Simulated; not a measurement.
# Th4Ag2, HSE06: a self-consistent calculation at fixed positions

Program: an electronic-structure code (development build), plane waves with its own PAW datasets. The cell is strained, with displaced atoms. It was generated, and needn't be a real material.

## Input

Lengths are in Å, energies in eV and positions fractional. Keys for the starting density, mixing and convergence are left out.

```yaml
crystal:
  lattice:
    - [-0.045647, -0.118077, 5.840505]
    - [3.989549, -3.938523, 2.967294]
    - [3.906751, 3.810079, -3.026586]
  atoms:
    - { symbol: Th, position: [0.632018, 0.505847, 0.813176] }
    - { symbol: Th, position: [0.150797, 0.18513, 0.503969] }
    - { symbol: Th, position: [0.341096, 0.494404, 0.191829] }
    - { symbol: Th, position: [0.837284, 0.827792, 0.503189] }
    - { symbol: Ag, position: [0.25163, 0.996695, 1.1e-05] }
    - { symbol: Ag, position: [0.740294, 0.001384, 0.993905] }
kpoints:
  mp_grid: { grid: [3, 2, 2], shift: [0, 0, 0] }
magnetization:
  spin_polarized: false
scf:
  occupations: { method: fermi_dirac }
hamiltonian:
  pseudopotentials: { kind: paw }
  xc: hse06
basis:
  ecutwfc: 420
```

## Result

The hybrid ran on the mesh above. Its free energy and density were then corrected to a 4×3×4 mesh, by adding the change that a PBE run showed between the two meshes.

- Free energy: -68131.7949 eV per cell, -11355.2992 eV per atom (its zero depends on the PAW datasets)
- Valence electrons: 86
- k-points at the start of the run: 8
- Spin: not polarised

Electrons near each atom are the smooth valence density's integral over a sphere (radii in Å: Th 1.40, Ag 1.40). The spheres may overlap, only waves up to 11 Å⁻¹ are summed, and the values aren't ionic charges.

| Atom | Electrons |
|---|---|
| Th 1 | 8.47 |
| Th 2 | 8.46 |
| Th 3 | 8.46 |
| Th 4 | 8.46 |
| Ag 5 | 18.21 |
| Ag 6 | 18.21 |

Long-wave Fourier components of the smooth valence density, as the integral over the cell of the density times exp(-iG·r), in electrons:

| h k l | d, Å | Re | Im |
|---|---|---|---|
| 0 1 0 | 5.577 | 24.0 | -0.08 |
| 0 0 1 | 5.393 | 22.9 | 0.92 |
| 1 0 -1 | 4.730 | -1.23 | 0.26 |
| 1 1 -1 | 4.728 | -0.46 | -0.65 |
| 1 1 0 | 4.656 | 0.35 | 0.71 |
| 1 0 0 | 4.546 | -1.93 | -0.47 |
| 0 1 1 | 3.946 | 19.9 | 1.16 |
| 0 1 -1 | 3.811 | 20.6 | -0.35 |
| 1 2 0 | 3.041 | -11.9 | -0.02 |
| 1 -1 -1 | 3.029 | -11.7 | -1.09 |
| 1 2 -1 | 3.028 | 12.0 | 0.27 |
| 1 0 -2 | 3.018 | 11.5 | 1.19 |
| 1 1 -2 | 2.986 | -10.3 | -0.96 |
| 1 -1 0 | 2.949 | 10.2 | 0.90 |

This state isn't known to be the ground state.
